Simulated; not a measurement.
# RhCe2In8, r2SCAN: a self-consistent calculation at fixed positions

Program: an electronic-structure code (development build), plane waves with its own PAW datasets. The cell is a slab in vacuum. It was generated, and needn't be a real material.

## Input

Lengths are in Å, energies in eV and positions fractional. Keys for the starting density, mixing and convergence are left out.

```yaml
crystal:
  lattice:
    - [4.710364, 0.0, 0.0]
    - [0.106069, 12.486691, 0.0]
    - [0.0, 0.0, 11.955775]
  atoms:
    - { symbol: Rh, position: [0.055495, 0.010316, 0.09236] }
    - { symbol: Ce, position: [0.012795, 0.313768, 0.087766] }
    - { symbol: Ce, position: [0.975226, 0.682067, 0.1039] }
    - { symbol: In, position: [0.020408, 0.489193, 0.293679] }
    - { symbol: In, position: [0.490298, 0.505798, 0.088079] }
    - { symbol: In, position: [0.035984, 0.119959, 0.293962] }
    - { symbol: In, position: [0.509329, 0.106112, 0.09417] }
    - { symbol: In, position: [0.003589, 0.894492, 0.284986] }
    - { symbol: In, position: [0.47299, 0.881218, 0.118043] }
    - { symbol: In, position: [0.532462, 0.309037, 0.312926] }
    - { symbol: In, position: [0.470109, 0.716735, 0.316091] }
kpoints:
  mp_grid: { grid: [4, 2, 1], shift: [0.5, 0.0, 0.0] }
magnetization:
  spin_polarized: false
scf:
  occupations: { method: fermi_dirac }
  lower_state_search: standard
hamiltonian:
  pseudopotentials: { kind: paw }
  xc: r2scan
basis:
  ecutwfc: 500
```

## Result

- Free energy: -64486.4356 eV per cell, -5862.4032 eV per atom (its zero depends on the PAW datasets)
- Energy extrapolated to zero smearing: -64486.0847 eV per cell
- Valence electrons: 145
- k-points at the start of the run: 4
- Spin: not polarised

Electrons near each atom are the smooth valence density's integral over a sphere (radii in Å: Rh 1.40, Ce 1.40, In 1.40). The spheres may overlap, only waves up to 11 Å⁻¹ are summed, and the values aren't ionic charges.

| Atom | Electrons |
|---|---|
| Rh 1 | 16.32 |
| Ce 2 | 9.21 |
| Ce 3 | 9.24 |
| In 4 | 11.34 |
| In 5 | 11.47 |
| In 6 | 11.39 |
| In 7 | 11.57 |
| In 8 | 11.46 |
| In 9 | 11.56 |
| In 10 | 11.30 |
| In 11 | 11.31 |

Long-wave Fourier components of the smooth valence density, as its integral over the cell times exp(-iG·r), in electrons:

| h k l | d, Å | Re | Im |
|---|---|---|---|
| 0 1 0 | 12.487 | 13.4 | -1.10 |
| 0 0 1 | 11.956 | 42.9 | -103 |
| 0 1 1 | 8.636 | 12.8 | -9.50 |
| 0 1 -1 | 8.636 | 11.4 | 7.80 |
| 0 2 0 | 6.243 | 13.7 | 1.34 |
| 0 0 2 | 5.978 | -21.7 | -29.9 |
| 0 2 1 | 5.534 | 21.4 | -9.83 |
| 0 2 -1 | 5.534 | 14.9 | 2.35 |
| 0 1 2 | 5.392 | 3.47 | -17.9 |
| 0 1 -2 | 5.392 | -0.16 | 12.4 |
| 1 0 0 | 4.710 | 8.22 | -9.61 |
| 1 1 0 | 4.420 | 14.5 | -9.46 |
| 1 -1 0 | 4.395 | 10.8 | -2.49 |
| 1 0 1 | 4.382 | -7.91 | -12.5 |

This state isn't known to be the ground state.
